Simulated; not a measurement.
# BaMg4B3, r2SCAN: a self-consistent calculation at fixed positions

Program: an electronic-structure code (development build), plane waves with its own PAW datasets. The cell is a known structure type with other elements put in, at an estimated volume. It was generated, and needn't be a real material.

## Input

Lengths are in Å, energies in eV and positions fractional. Keys for the starting density, mixing and convergence are left out.

```yaml
crystal:
  lattice:
    - [4.369498, 0.0, 0.0]
    - [0.0, 4.369498, 0.0]
    - [0.0, 0.0, 8.162903]
  atoms:
    - { symbol: Ba, position: [0.0, 0.0, 0.0] }
    - { symbol: Mg, position: [0.0, 0.5, 0.3176] }
    - { symbol: Mg, position: [0.5, 0.0, 0.3176] }
    - { symbol: Mg, position: [0.0, 0.5, 0.6824] }
    - { symbol: Mg, position: [0.5, 0.0, 0.6824] }
    - { symbol: B, position: [0.0, 0.0, 0.5] }
    - { symbol: B, position: [0.5, 0.5, 0.1427] }
    - { symbol: B, position: [0.5, 0.5, 0.8573] }
kpoints:
  mp_grid: { grid: [4, 4, 3], shift: [0.5, 0.5, 0.5] }
magnetization:
  spin_polarized: false
scf:
  occupations: { method: fermi_dirac }
  lower_state_search: "off"
hamiltonian:
  pseudopotentials: { kind: paw }
  xc: r2scan
basis:
  ecutwfc: 500
```

## Result

- Free energy: -14136.4607 eV per cell, -1767.0576 eV per atom (its zero depends on the PAW datasets)
- Energy extrapolated to zero smearing: -14136.3971 eV per cell
- Valence electrons: 59
- k-points at the start of the run: 6
- Spin: not polarised

Electrons near each atom are the smooth valence density's integral over a sphere (radii in Å: Ba 1.40, Mg 1.40, B 1.15). The spheres may overlap, only waves up to 11 Å⁻¹ are summed, and the values aren't ionic charges.

| Atom | Electrons |
|---|---|
| Ba 1 | 7.42 |
| Mg 2 | 8.95 |
| Mg 3 | 8.95 |
| Mg 4 | 8.95 |
| Mg 5 | 8.95 |
| B 6 | 2.38 |
| B 7 | 2.32 |
| B 8 | 2.32 |

Long-wave Fourier components of the smooth valence density, as its integral over the cell times exp(-iG·r), in electrons:

| h k l | d, Å | Re | Im |
|---|---|---|---|
| 0 0 1 | 8.163 | -6.32 | 0.00 |
| 0 1 0 | 4.370 | 3.60 | 0.00 |
| 1 0 0 | 4.370 | 3.60 | 0.00 |
| 0 0 2 | 4.082 | -14.7 | 0.00 |
| 0 1 1 | 3.852 | 0.60 | 0.00 |
| 0 1 -1 | 3.852 | 0.60 | 0.00 |
| 1 0 1 | 3.852 | 0.60 | 0.00 |
| 1 0 -1 | 3.852 | 0.60 | 0.00 |
| 1 1 0 | 3.090 | -20.8 | 0.00 |
| 1 -1 0 | 3.090 | -20.8 | 0.00 |
| 0 1 2 | 2.983 | 5.42 | 0.00 |
| 0 1 -2 | 2.983 | 5.42 | 0.00 |
| 1 0 2 | 2.983 | 5.42 | 0.00 |
| 1 0 -2 | 2.983 | 5.42 | 0.00 |

This state isn't known to be the ground state.
